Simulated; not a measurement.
# FeCl2, PBE with spin-orbit coupling: a self-consistent calculation at fixed positions

Program: an electronic-structure code (development build), plane waves with its own PAW datasets. The cell matches entry 9015296 of the Crystallography Open Database, at 1.025 times its volume per atom.

## Input

Lengths are in Å, energies in eV and positions fractional. Keys for the starting density, mixing and convergence are left out.

```yaml
crystal:
  lattice:
    - [3.628085, 0.0, 0.0]
    - [-1.814042, 1.047335, 5.875723]
    - [-1.814042, -3.142014, 0.0]
  atoms:
    - { symbol: Fe, position: [0.0, 0.0, 0.0], spin: 4, spin_axis: [0.41924, 0.48934, -0.76471] }
    - { symbol: Cl, position: [0.17666, 0.765, 0.58833] }
    - { symbol: Cl, position: [0.82334, 0.235, 0.41167] }
kpoints:
  mp_grid: { grid: [6, 3, 6], shift: [0.0, 0.5, 0.0] }
magnetization:
  noncollinear: true
  spin_orbit: true
scf:
  occupations: { method: methfessel_paxton, width: 0.0707 }
hamiltonian:
  pseudopotentials: { kind: paw_fr }
  xc: pbe
basis:
  ecutwfc: 420
```

## Result

- Free energy: -6641.6908 eV per cell, -2213.8969 eV per atom (its zero depends on the PAW datasets)
- Energy extrapolated to zero smearing: -6641.6899 eV per cell
- Valence electrons: 30
- k-points at the start of the run: 56
- Spin: spinor wavefunctions
- Total spin moment of the cell: about (-0.7, 0.8, -3.9) μB

Electrons near each atom are the smooth valence density's integral over a sphere (radii in Å: Fe 1.40, Cl 1.28). The spheres may overlap, only waves up to 11 Å⁻¹ are summed, and the values aren't ionic charges. The spin moments are the program's own, under a smooth weight round each atom that overlaps its neighbours', so an atom can show some of a neighbour's spin and they needn't add up to the total.

| Atom | Electrons | Spin moment (x, y, z), μB |
|---|---|---|
| Fe 1 | 15.05 | -0.57, 0.65, -3.25 |
| Cl 2 | 6.23 | -0.03, 0.03, -0.17 |
| Cl 3 | 6.23 | -0.03, 0.03, -0.17 |

Long-wave Fourier components of the smooth valence density, as its integral over the cell times exp(-iG·r), in electrons:

| h k l | d, Å | Re | Im |
|---|---|---|---|
| 0 1 0 | 5.876 | 15.4 | 0.00 |
| 0 0 1 | 3.093 | 5.28 | 0.00 |
| 1 -1 0 | 3.093 | 5.27 | 0.00 |
| 1 0 -1 | 3.093 | 5.28 | 0.00 |
| 1 0 0 | 2.960 | 14.2 | 0.00 |
| 1 -1 -1 | 2.960 | 14.2 | 0.00 |
| 0 1 -1 | 2.960 | 14.2 | 0.00 |
| 0 2 0 | 2.938 | 4.56 | 0.00 |
| 0 1 1 | 2.558 | 6.98 | 0.00 |
| 1 1 -1 | 2.558 | 6.98 | 0.00 |
| 1 -2 0 | 2.558 | 6.96 | 0.00 |
| 1 1 0 | 2.346 | 13.8 | 0.00 |
| 1 -2 -1 | 2.346 | 13.8 | 0.00 |
| 0 2 -1 | 2.346 | 13.8 | 0.00 |

This state isn't known to be the ground state.
